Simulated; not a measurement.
# C6Ho2Al2, PBE: a self-consistent calculation at fixed positions

Program: an electronic-structure code (development build), plane waves with its own PAW datasets. The cell is a known structure type with other elements put in, then strained and with its atoms displaced. It was generated, and needn't be a real material.

## Input

Lengths are in Å, energies in eV and positions fractional. Keys for the starting density, mixing and convergence are left out.

```yaml
crystal:
  lattice:
    - [2.589877, 1.534082, 4.196311]
    - [-2.581529, 1.507796, 4.200519]
    - [-0.01859, -2.988963, 4.179592]
  atoms:
    - { symbol: C, position: [0.798178, 0.706462, 0.237824] }
    - { symbol: C, position: [0.226071, 0.820164, 0.688694] }
    - { symbol: C, position: [0.688546, 0.231956, 0.814658] }
    - { symbol: C, position: [0.198263, 0.289364, 0.764588] }
    - { symbol: C, position: [0.768248, 0.199675, 0.269676] }
    - { symbol: C, position: [0.276093, 0.769888, 0.190932] }
    - { symbol: Ho, position: [0.230371, 0.260824, 0.245537] }
    - { symbol: Ho, position: [0.756018, 0.730969, 0.762023] }
    - { symbol: Al, position: [0.000646, 0.008939, 0.998223] }
    - { symbol: Al, position: [0.507663, 0.499694, 0.505157] }
kpoints:
  mp_grid: { grid: [4, 4, 4], shift: [0.0, 0.0, 0.5] }
magnetization:
  spin_polarized: false
scf:
  occupations: { method: fermi_dirac }
  lower_state_search: "off"
hamiltonian:
  pseudopotentials: { kind: paw }
  xc: pbe
basis:
  ecutwfc: 420
```

## Result

- Free energy: -25199.4156 eV per cell, -2519.9416 eV per atom (its zero depends on the PAW datasets)
- Energy extrapolated to zero smearing: -25198.9308 eV per cell
- Valence electrons: 72
- k-points at the start of the run: 32
- Spin: not polarised

Electrons near each atom are the smooth valence density's integral over a sphere (radii in Å: C 1.06, Ho 1.40, Al 1.40). The spheres may overlap, only waves up to 11 Å⁻¹ are summed, and the values aren't ionic charges.

| Atom | Electrons |
|---|---|
| C 1 | 3.80 |
| C 2 | 3.78 |
| C 3 | 3.81 |
| C 4 | 3.82 |
| C 5 | 3.80 |
| C 6 | 3.78 |
| Ho 7 | 19.33 |
| Ho 8 | 19.26 |
| Al 9 | 5.51 |
| Al 10 | 4.38 |

Long-wave Fourier components of the smooth valence density, as its integral over the cell times exp(-iG·r), in electrons:

| h k l | d, Å | Re | Im |
|---|---|---|---|
| 1 0 0 | 4.245 | 3.76 | 0.03 |
| 0 0 1 | 4.234 | 3.06 | -0.23 |
| 0 1 0 | 4.216 | -1.65 | -0.35 |
| 1 1 1 | 4.192 | -1.51 | -0.02 |
| 1 1 0 | 3.679 | -23.4 | -2.08 |
| 0 1 1 | 3.658 | -23.3 | -0.64 |
| 1 0 1 | 3.632 | -23.1 | -0.40 |
| 1 0 -1 | 2.611 | 20.5 | 2.40 |
| 0 1 -1 | 2.588 | 20.3 | 0.48 |
| 1 -1 0 | 2.586 | 20.5 | -0.34 |
| 2 1 1 | 2.582 | 20.9 | 1.54 |
| 1 2 1 | 2.578 | 21.1 | 1.72 |
| 1 1 2 | 2.569 | 21.1 | -0.63 |
| 1 1 -1 | 2.223 | -1.03 | 0.39 |

This state isn't known to be the ground state.
